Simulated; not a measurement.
# Cs2HgF6Na, a composed functional: a self-consistent calculation at fixed positions

Program: an electronic-structure code (development build), plane waves with its own PAW datasets. The cell is a known structure type with other elements put in, then strained and with its atoms displaced. It was generated, and needn't be a real material.

## Input

Lengths are in Å, energies in eV and positions fractional. Keys for the starting density, mixing and convergence are left out.

```yaml
crystal:
  lattice:
    - [0.022133, 4.49906, 4.476294]
    - [4.472319, 0.057565, 4.440862]
    - [4.459407, 4.450716, 0.070477]
  atoms:
    - { symbol: Cs, position: [0.250647, 0.24305, 0.275522] }
    - { symbol: Cs, position: [0.74927, 0.726654, 0.737482] }
    - { symbol: Hg, position: [0.005992, 0.032306, 0.982353] }
    - { symbol: F, position: [0.807202, 0.189789, 0.229422] }
    - { symbol: F, position: [0.219143, 0.762707, 0.219033] }
    - { symbol: F, position: [0.178629, 0.770771, 0.79186] }
    - { symbol: F, position: [0.748797, 0.19414, 0.777861] }
    - { symbol: F, position: [0.166779, 0.229348, 0.821273] }
    - { symbol: F, position: [0.723504, 0.796732, 0.267002] }
    - { symbol: Na, position: [0.510785, 0.509701, 0.511017] }
kpoints:
  mp_grid: { grid: [2, 2, 2], shift: [0, 0, 0] }
magnetization:
  spin_polarized: false
scf:
  occupations: { method: gaussian, width: 0.0801 }
hamiltonian:
  pseudopotentials: { kind: paw }
  xc: { preset: r2scan0, exx: 0.365 }
basis:
  ecutwfc: 500
```

## Result

The hybrid ran on the mesh above. Its free energy and density were then corrected to a 4×4×4 mesh, by adding the change that an r2SCAN run showed between the two meshes.

- Free energy: -31538.1774 eV per cell, -3153.8177 eV per atom (its zero depends on the PAW datasets)
- Valence electrons: 89
- k-points at the start of the run: 8
- Spin: not polarised

Electrons near each atom are the smooth valence density's integral over a sphere (radii in Å: Cs 1.40, Hg 1.40, F 0.96, Na 1.40). The spheres may overlap, only waves up to 11 Å⁻¹ are summed, and the values aren't ionic charges.

| Atom | Electrons |
|---|---|
| Cs 1 | 6.70 |
| Cs 2 | 6.70 |
| Hg 3 | 20.38 |
| F 4 | 6.87 |
| F 5 | 6.81 |
| F 6 | 6.76 |
| F 7 | 6.79 |
| F 8 | 7.20 |
| F 9 | 6.74 |
| Na 10 | 8.27 |

Long-wave Fourier components of the smooth valence density, as its integral over the cell times exp(-iG·r), in electrons:

| h k l | d, Å | Re | Im |
|---|---|---|---|
| 1 1 1 | 5.186 | 15.0 | -0.03 |
| 1 0 0 | 5.152 | 17.2 | 1.17 |
| 0 1 0 | 5.097 | 16.5 | -2.11 |
| 0 0 1 | 5.077 | 14.2 | 1.57 |
| 0 1 1 | 4.455 | 25.9 | -6.24 |
| 1 0 1 | 4.445 | 25.4 | -0.24 |
| 1 1 0 | 4.422 | 25.8 | -3.58 |
| 2 1 1 | 3.173 | 15.8 | -9.29 |
| 1 2 1 | 3.151 | 14.7 | -2.16 |
| 1 1 2 | 3.150 | 14.7 | -8.43 |
| 1 -1 0 | 3.143 | 16.3 | 7.25 |
| 1 0 -1 | 3.126 | 19.2 | -7.85 |
| 0 1 -1 | 3.098 | 15.5 | -4.20 |
| 2 1 2 | 2.701 | 1.27 | 0.32 |

This state isn't known to be the ground state.
